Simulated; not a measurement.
# Bi2Br2F2, a composed functional: a self-consistent calculation at fixed positions

Program: an electronic-structure code (development build), plane waves with its own PAW datasets. The cell is a known structure type with other elements put in, then strained and with its atoms displaced. It was generated, and needn't be a real material.

## Input

Lengths are in Å, energies in eV and positions fractional. Keys for the starting density, mixing and convergence are left out.

```yaml
crystal:
  lattice:
    - [4.182208, 0.036639, -0.037843]
    - [0.036639, 4.2259, 0.090086]
    - [-0.062843, 0.149598, 6.891577]
  atoms:
    - { symbol: Bi, position: [0.985328, 0.501098, 0.202625] }
    - { symbol: Bi, position: [0.510132, 0.011964, 0.789529] }
    - { symbol: Br, position: [0.011854, 0.006558, 0.002549] }
    - { symbol: Br, position: [0.49876, 0.502788, 0.004528] }
    - { symbol: F, position: [0.99683, 0.489002, 0.650362] }
    - { symbol: F, position: [0.507885, 0.002671, 0.348894] }
kpoints:
  mp_grid: { grid: [4, 4, 3], shift: [0.5, 0.0, 0.0] }
magnetization:
  spin_polarized: false
scf:
  occupations: { method: gaussian, width: 0.2807 }
  lower_state_search: "off"
hamiltonian:
  pseudopotentials: { kind: paw }
  xc: { exchange: r2scan, correlation: pbe }
basis:
  ecutwfc: 500
```

## Result

- Free energy: -32015.3619 eV per cell, -5335.8937 eV per atom (its zero depends on the PAW datasets)
- Energy extrapolated to zero smearing: -32015.3154 eV per cell
- Valence electrons: 58
- k-points at the start of the run: 24
- Spin: not polarised

Electrons near each atom are the smooth valence density's integral over a sphere (radii in Å: Bi 1.40, Br 1.40, F 0.96). The spheres may overlap, only waves up to 11 Å⁻¹ are summed, and the values aren't ionic charges.

| Atom | Electrons |
|---|---|
| Bi 1 | 12.96 |
| Bi 2 | 12.85 |
| Br 3 | 6.70 |
| Br 4 | 6.72 |
| F 5 | 6.65 |
| F 6 | 6.66 |

Long-wave Fourier components of the smooth valence density, as its integral over the cell times exp(-iG·r), in electrons:

| h k l | d, Å | Re | Im |
|---|---|---|---|
| 0 0 1 | 6.886 | 10.6 | -0.11 |
| 0 1 0 | 4.222 | -0.03 | -1.33 |
| 1 0 0 | 4.181 | -0.02 | 1.70 |
| 0 1 1 | 3.671 | 0.56 | 8.25 |
| 1 0 -1 | 3.604 | 0.01 | 7.74 |
| 1 0 1 | 3.545 | 0.77 | -7.85 |
| 0 1 -1 | 3.532 | -1.39 | -7.73 |
| 0 0 2 | 3.443 | -11.8 | -1.07 |
| 1 1 0 | 2.998 | -21.1 | -0.07 |
| 1 -1 0 | 2.945 | -21.0 | -0.42 |
| 1 1 1 | 2.766 | 6.26 | -0.29 |
| 1 -1 -1 | 2.751 | 7.73 | -0.30 |
| 1 1 -1 | 2.732 | 7.88 | -0.03 |
| 0 1 2 | 2.727 | -0.36 | 17.9 |

This state isn't known to be the ground state.
